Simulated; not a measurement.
# WSr2O6Rh, a composed functional: a self-consistent calculation at fixed positions

Program: an electronic-structure code (development build), plane waves with its own PAW datasets. The cell is a known structure type with other elements put in, then strained and with its atoms displaced. It was generated, and needn't be a real material.

## Input

Lengths are in Å, energies in eV and positions fractional. Keys for the starting density, mixing and convergence are left out.

```yaml
crystal:
  lattice:
    - [-0.062808, 3.995633, 3.897963]
    - [3.92787, -0.016101, 3.851256]
    - [4.058726, 4.079783, -0.146958]
  atoms:
    - { symbol: W, position: [0.020737, 0.010849, 0.982553] }
    - { symbol: Sr, position: [0.243038, 0.255744, 0.262765] }
    - { symbol: Sr, position: [0.747561, 0.753434, 0.731297] }
    - { symbol: O, position: [0.729483, 0.260179, 0.252782] }
    - { symbol: O, position: [0.279878, 0.722878, 0.254265] }
    - { symbol: O, position: [0.269229, 0.724953, 0.731745] }
    - { symbol: O, position: [0.748308, 0.226172, 0.76568] }
    - { symbol: O, position: [0.244607, 0.270427, 0.734792] }
    - { symbol: O, position: [0.765372, 0.748106, 0.250752] }
    - { symbol: Rh, position: [0.518629, 0.51335, 0.479158] }
kpoints:
  mp_grid: { grid: [4, 4, 4], shift: [0.0, 0.0, 0.0] }
magnetization:
  spin_polarized: false
scf:
  occupations: { method: tetrahedron }
  lower_state_search: "off"
hamiltonian:
  pseudopotentials: { kind: paw }
  xc:
    exchange: { pbe: { weight: 1.0, kappa: 0.619, mu: 0.1561 } }
    correlation: lda
basis:
  ecutwfc: 420
```

## Result

- Free energy: -27293.5622 eV per cell, -2729.3562 eV per atom (its zero depends on the PAW datasets)
- Valence electrons: 87
- k-points at the start of the run: 36
- Spin: not polarised

Electrons near each atom are the smooth valence density's integral over a sphere (radii in Å: W 1.40, Sr 1.40, O 0.95, Rh 1.40). The spheres may overlap, only waves up to 11 Å⁻¹ are summed, and the values aren't ionic charges.

| Atom | Electrons |
|---|---|
| W 1 | 12.72 |
| Sr 2 | 8.03 |
| Sr 3 | 8.03 |
| O 4 | 5.74 |
| O 5 | 5.75 |
| O 6 | 5.75 |
| O 7 | 5.72 |
| O 8 | 5.76 |
| O 9 | 5.77 |
| Rh 10 | 17.28 |

Long-wave Fourier components of the smooth valence density, as its integral over the cell times exp(-iG·r), in electrons:

| h k l | d, Å | Re | Im |
|---|---|---|---|
| 0 0 1 | 4.765 | -5.60 | -0.80 |
| 1 0 0 | 4.635 | -4.93 | 0.38 |
| 0 1 0 | 4.561 | -5.55 | 0.44 |
| 1 1 1 | 4.535 | -2.83 | 0.04 |
| 1 0 1 | 4.044 | 20.2 | 1.63 |
| 0 1 1 | 4.021 | 20.2 | 1.02 |
| 1 1 0 | 3.944 | 19.6 | -2.17 |
| 1 0 -1 | 2.886 | 16.7 | -3.26 |
| 1 1 2 | 2.874 | 16.9 | 0.27 |
| 0 1 -1 | 2.859 | 16.9 | -4.88 |
| 1 -1 0 | 2.829 | 17.1 | 2.48 |
| 2 1 1 | 2.790 | 16.1 | -0.69 |
| 1 2 1 | 2.750 | 15.9 | -1.55 |
| 0 1 2 | 2.471 | 0.56 | -0.43 |

This state isn't known to be the ground state.
